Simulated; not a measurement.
# Bi2N4Br2Sr2, PBE: a self-consistent calculation at fixed positions

Program: an electronic-structure code (development build), plane waves with its own PAW datasets. The cell is a known structure type with other elements put in, at an estimated volume. It was generated, and needn't be a real material.

## Input

Lengths are in Å, energies in eV and positions fractional. Keys for the starting density, mixing and convergence are left out.

```yaml
crystal:
  lattice:
    - [5.811367, 0.0, 0.0]
    - [2.905684, -6.46096, 0.0]
    - [0.0, 0.0, -5.688845]
  atoms:
    - { symbol: Bi, position: [0.0796, 0.8408, 0.75] }
    - { symbol: Bi, position: [0.9204, 0.1592, 0.25] }
    - { symbol: "N", position: [0.247, 0.0, 0.0] }
    - { symbol: "N", position: [0.753, 0.0, 0.5] }
    - { symbol: "N", position: [0.753, 0.0, 0.0] }
    - { symbol: "N", position: [0.247, 0.0, 0.5] }
    - { symbol: Br, position: [0.7456, 0.5088, 0.75] }
    - { symbol: Br, position: [0.2544, 0.4912, 0.25] }
    - { symbol: Sr, position: [0.3943, 0.2114, 0.75] }
    - { symbol: Sr, position: [0.6057, 0.7886, 0.25] }
kpoints:
  mp_grid: { grid: [4, 3, 3], shift: [0.0, 0.5, 0.0] }
magnetization:
  spin_polarized: false
scf:
  occupations: { method: cold, width: 0.1388 }
  lower_state_search: "off"
hamiltonian:
  pseudopotentials: { kind: paw }
  xc: pbe
basis:
  ecutwfc: 420
```

## Result

- Free energy: -38983.8699 eV per cell, -3898.3870 eV per atom (its zero depends on the PAW datasets)
- Energy extrapolated to zero smearing: -38983.8779 eV per cell
- Valence electrons: 84
- k-points at the start of the run: 14
- Spin: not polarised

Electrons near each atom are the smooth valence density's integral over a sphere (radii in Å: Bi 1.40, N 1.02, Br 1.40, Sr 1.40). The spheres may overlap, only waves up to 11 Å⁻¹ are summed, and the values aren't ionic charges.

| Atom | Electrons |
|---|---|
| Bi 1 | 12.84 |
| Bi 2 | 12.84 |
| N 3 | 4.66 |
| N 4 | 4.66 |
| N 5 | 4.66 |
| N 6 | 4.66 |
| Br 7 | 6.08 |
| Br 8 | 6.08 |
| Sr 9 | 8.16 |
| Sr 10 | 8.16 |

Long-wave Fourier components of the smooth valence density, as its integral over the cell times exp(-iG·r), in electrons:

| h k l | d, Å | Re | Im |
|---|---|---|---|
| 0 1 0 | 6.461 | 24.6 | 0.00 |
| 1 0 0 | 5.300 | 8.88 | 0.00 |
| 1 1 0 | 5.300 | 8.88 | 0.00 |
| 0 1 1 | 4.270 | -5.48 | 0.00 |
| 0 1 -1 | 4.270 | 5.48 | 0.00 |
| 1 0 1 | 3.878 | 8.40 | 0.00 |
| 1 0 -1 | 3.878 | -8.40 | 0.00 |
| 1 1 1 | 3.878 | -8.40 | 0.00 |
| 1 1 -1 | 3.878 | 8.40 | 0.00 |
| 1 -1 0 | 3.460 | 6.42 | 0.00 |
| 1 2 0 | 3.460 | 6.42 | 0.00 |
| 0 2 0 | 3.231 | 4.81 | 0.00 |
| 1 2 1 | 2.956 | -29.4 | 0.00 |
| 1 2 -1 | 2.956 | 29.4 | 0.00 |

This state isn't known to be the ground state.
